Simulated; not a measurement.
# FeAlF5, r2SCAN: a self-consistent calculation at fixed positions

Program: an electronic-structure code (development build), plane waves with its own PAW datasets. The cell is strained, with displaced atoms. It was generated, and needn't be a real material.

## Input

Lengths are in Å, energies in eV and positions fractional. Keys for the starting density, mixing and convergence are left out.

```yaml
crystal:
  lattice:
    - [-0.025497, -0.042301, 3.707736]
    - [3.5119, -3.107092, 1.864126]
    - [3.763629, 3.378035, -1.91737]
  atoms:
    - { symbol: Fe, position: [0.001161, 0.993295, 0.999173] }
    - { symbol: Al, position: [0.994558, 0.49805, 0.504429] }
    - { symbol: F, position: [0.008446, 0.737057, 0.746644] }
    - { symbol: F, position: [0.998136, 0.259833, 0.255834] }
    - { symbol: F, position: [0.501228, 0.490757, 0.499925] }
    - { symbol: F, position: [0.706079, 0.785311, 0.209437] }
    - { symbol: F, position: [0.292354, 0.203569, 0.78488] }
kpoints:
  mp_grid: { grid: [6, 4, 4], shift: [0.0, 0.0, 0.0] }
magnetization:
  spin_polarized: false
scf:
  occupations: { method: tetrahedron }
  lower_state_search: "off"
hamiltonian:
  pseudopotentials: { kind: paw }
  xc: r2scan
basis:
  ecutwfc: 500
```

## Result

- Free energy: -9079.9786 eV per cell, -1297.1398 eV per atom (its zero depends on the PAW datasets)
- Valence electrons: 54
- k-points at the start of the run: 52
- Spin: not polarised

Electrons near each atom are the smooth valence density's integral over a sphere (radii in Å: Fe 1.40, Al 1.40, F 0.96). The spheres may overlap, only waves up to 11 Å⁻¹ are summed, and the values aren't ionic charges.

| Atom | Electrons |
|---|---|
| Fe 1 | 15.42 |
| Al 2 | 4.31 |
| F 3 | 6.85 |
| F 4 | 6.83 |
| F 5 | 6.83 |
| F 6 | 6.74 |
| F 7 | 6.75 |

Long-wave Fourier components of the smooth valence density, as its integral over the cell times exp(-iG·r), in electrons:

| h k l | d, Å | Re | Im |
|---|---|---|---|
| 0 0 1 | 4.995 | 8.49 | 0.14 |
| 0 1 0 | 4.650 | 8.11 | 0.26 |
| 0 1 1 | 3.631 | 18.8 | 1.53 |
| 1 0 -1 | 3.319 | 4.88 | -0.07 |
| 1 1 0 | 3.284 | 5.11 | 0.21 |
| 1 1 -1 | 3.242 | 15.4 | 0.02 |
| 0 1 -1 | 3.214 | 19.2 | 0.82 |
| 1 0 0 | 3.181 | 14.7 | -0.27 |
| 0 0 2 | 2.498 | -3.40 | -0.06 |
| 1 0 -2 | 2.478 | -6.39 | -0.01 |
| 1 1 1 | 2.422 | -6.75 | 0.20 |
| 1 1 -2 | 2.372 | 22.8 | 0.49 |
| 1 -1 -1 | 2.364 | -6.92 | 0.12 |
| 1 2 0 | 2.363 | -6.48 | 0.10 |

This state isn't known to be the ground state.
